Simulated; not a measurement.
# BaSnAg2Se4, r2SCAN with spin-orbit coupling: a self-consistent calculation at fixed positions

Program: an electronic-structure code (development build), plane waves with its own PAW datasets. The cell is strained, with displaced atoms. It was generated, and needn't be a real material.

## Input

Lengths are in Å, energies in eV and positions fractional. Keys for the starting density, mixing and convergence are left out.

```yaml
crystal:
  lattice:
    - [-3.632865, 3.68661, 4.206147]
    - [3.633699, -3.687599, 4.207748]
    - [3.6382, 3.69266, -4.207036]
  atoms:
    - { symbol: Ba, position: [0.990619, 0.969486, 0.993103] }
    - { symbol: Sn, position: [0.48352, 0.519007, 0.017946] }
    - { symbol: Ag, position: [0.670811, 0.195991, 0.480085] }
    - { symbol: Ag, position: [0.308353, 0.828207, 0.537424] }
    - { symbol: Se, position: [0.505657, 0.50895, 0.36598] }
    - { symbol: Se, position: [0.163306, 0.107093, 0.602639] }
    - { symbol: Se, position: [0.529517, 0.899169, 0.023186] }
    - { symbol: Se, position: [0.885895, 0.480336, 0.957258] }
kpoints:
  mp_grid: { grid: [3, 3, 4], shift: [0.0, 0.0, 0.5] }
magnetization:
  noncollinear: true
  spin_orbit: true
scf:
  occupations: { method: cold, width: 0.1753 }
hamiltonian:
  pseudopotentials: { kind: paw_fr }
  xc: r2scan
basis:
  ecutwfc: 500
```

## Result

- Free energy: -49076.7229 eV per cell, -6134.5904 eV per atom (its zero depends on the PAW datasets)
- Energy extrapolated to zero smearing: -49076.7229 eV per cell
- Valence electrons: 126
- k-points at the start of the run: 18
- Spin: spinor wavefunctions, with every site's spin moment under 0.01 μB

Electrons near each atom are the smooth valence density's integral over a sphere (radii in Å: Ba 1.40, Sn 1.40, Ag 1.40, Se 1.40). The spheres may overlap, only waves up to 11 Å⁻¹ are summed, and the values aren't ionic charges.

| Atom | Electrons |
|---|---|
| Ba 1 | 7.33 |
| Sn 2 | 12.36 |
| Ag 3 | 18.08 |
| Ag 4 | 18.16 |
| Se 5 | 15.22 |
| Se 6 | 15.27 |
| Se 7 | 15.20 |
| Se 8 | 15.06 |

Long-wave Fourier components of the smooth valence density, as the integral over the cell of the density times exp(-iG·r), in electrons:

| h k l | d, Å | Re | Im |
|---|---|---|---|
| 0 1 -1 | 5.548 | -21.8 | 2.60 |
| 1 0 0 | 5.547 | -28.4 | -1.33 |
| 0 1 0 | 5.502 | 3.02 | 0.20 |
| 1 0 -1 | 5.501 | -1.52 | -0.25 |
| 0 0 1 | 5.183 | -7.65 | 0.47 |
| 1 -1 0 | 5.176 | -9.07 | -5.20 |
| 1 1 -1 | 4.207 | -44.3 | 8.46 |
| 1 -1 1 | 3.690 | 12.4 | 4.78 |
| 1 -1 -1 | 3.636 | -0.29 | 16.9 |
| 1 1 -2 | 3.267 | 24.4 | -22.3 |
| 1 1 0 | 3.266 | 22.0 | -25.5 |
| 0 2 -1 | 3.265 | 31.2 | 26.2 |
| 2 0 -1 | 3.264 | 39.3 | 35.3 |
| 0 1 -2 | 3.066 | 4.25 | 30.2 |

This state isn't known to be the ground state.
